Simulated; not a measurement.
# S4Cl4Nb2, r2SCAN: a self-consistent calculation at fixed positions

Program: an electronic-structure code (development build), plane waves with its own PAW datasets. The cell is strained, with displaced atoms. It was generated, and needn't be a real material.

## Input

Lengths are in Å, energies in eV and positions fractional. Keys for the starting density, mixing and convergence are left out.

```yaml
crystal:
  lattice:
    - [-0.76343, 0.004549, 6.287277]
    - [-0.383085, -5.566641, 3.139432]
    - [5.980175, 0.003828, 3.144449]
  atoms:
    - { symbol: S, position: [0.850548, 0.027948, 0.323939] }
    - { symbol: S, position: [0.125994, 0.016136, 0.658562] }
    - { symbol: Cl, position: [0.419614, 0.600562, 0.235376] }
    - { symbol: Cl, position: [0.98182, 0.589318, 0.774206] }
    - { symbol: Cl, position: [0.558112, 0.437033, 0.762489] }
    - { symbol: Cl, position: [0.988994, 0.422, 0.236671] }
    - { symbol: Nb, position: [0.12141, 0.732454, 0.002903] }
    - { symbol: Nb, position: [0.860378, 0.256859, 0.005046] }
    - { symbol: S, position: [0.636803, 0.031466, 0.141082] }
    - { symbol: S, position: [0.320765, 0.031327, 0.846663] }
kpoints:
  mp_grid: { grid: [4, 3, 3], shift: [0.5, 0.5, 0.0] }
magnetization:
  spin_polarized: false
scf:
  occupations: { method: cold, width: 0.0392 }
  lower_state_search: "off"
hamiltonian:
  pseudopotentials: { kind: paw }
  xc: r2scan
basis:
  ecutwfc: 500
```

## Result

- Free energy: -17096.0835 eV per cell, -1709.6083 eV per atom (its zero depends on the PAW datasets)
- Energy extrapolated to zero smearing: -17096.0835 eV per cell
- Valence electrons: 78
- k-points at the start of the run: 18
- Spin: not polarised

Electrons near each atom are the smooth valence density's integral over a sphere (radii in Å: S 1.32, Cl 1.28, Nb 1.40). The spheres may overlap, only waves up to 11 Å⁻¹ are summed, and the values aren't ionic charges.

| Atom | Electrons |
|---|---|
| S 1 | 5.43 |
| S 2 | 5.35 |
| Cl 3 | 6.24 |
| Cl 4 | 6.27 |
| Cl 5 | 6.25 |
| Cl 6 | 6.26 |
| Nb 7 | 11.16 |
| Nb 8 | 11.44 |
| S 9 | 5.46 |
| S 10 | 5.42 |

Long-wave Fourier components of the smooth valence density, as the integral over the cell of the density times exp(-iG·r), in electrons:

| h k l | d, Å | Re | Im |
|---|---|---|---|
| 0 0 1 | 6.316 | 25.1 | -0.59 |
| 0 1 0 | 5.569 | -3.07 | -1.61 |
| 1 0 0 | 5.230 | 15.7 | 0.88 |
| 1 1 0 | 5.225 | 16.1 | 0.06 |
| 1 0 1 | 4.845 | 14.9 | 1.01 |
| 1 1 1 | 4.839 | 12.5 | 0.59 |
| 0 1 -1 | 4.178 | -1.56 | 0.20 |
| 0 1 1 | 4.176 | -2.51 | -0.46 |
| 1 0 -1 | 3.521 | 2.11 | 0.53 |
| 1 1 -1 | 3.521 | 2.72 | 2.78 |
| 1 0 2 | 3.182 | 8.72 | 0.53 |
| 1 1 2 | 3.179 | 7.59 | 0.33 |
| 0 0 2 | 3.158 | -4.89 | -0.76 |
| 1 -1 0 | 3.147 | -12.1 | -0.39 |

This state isn't known to be the ground state.
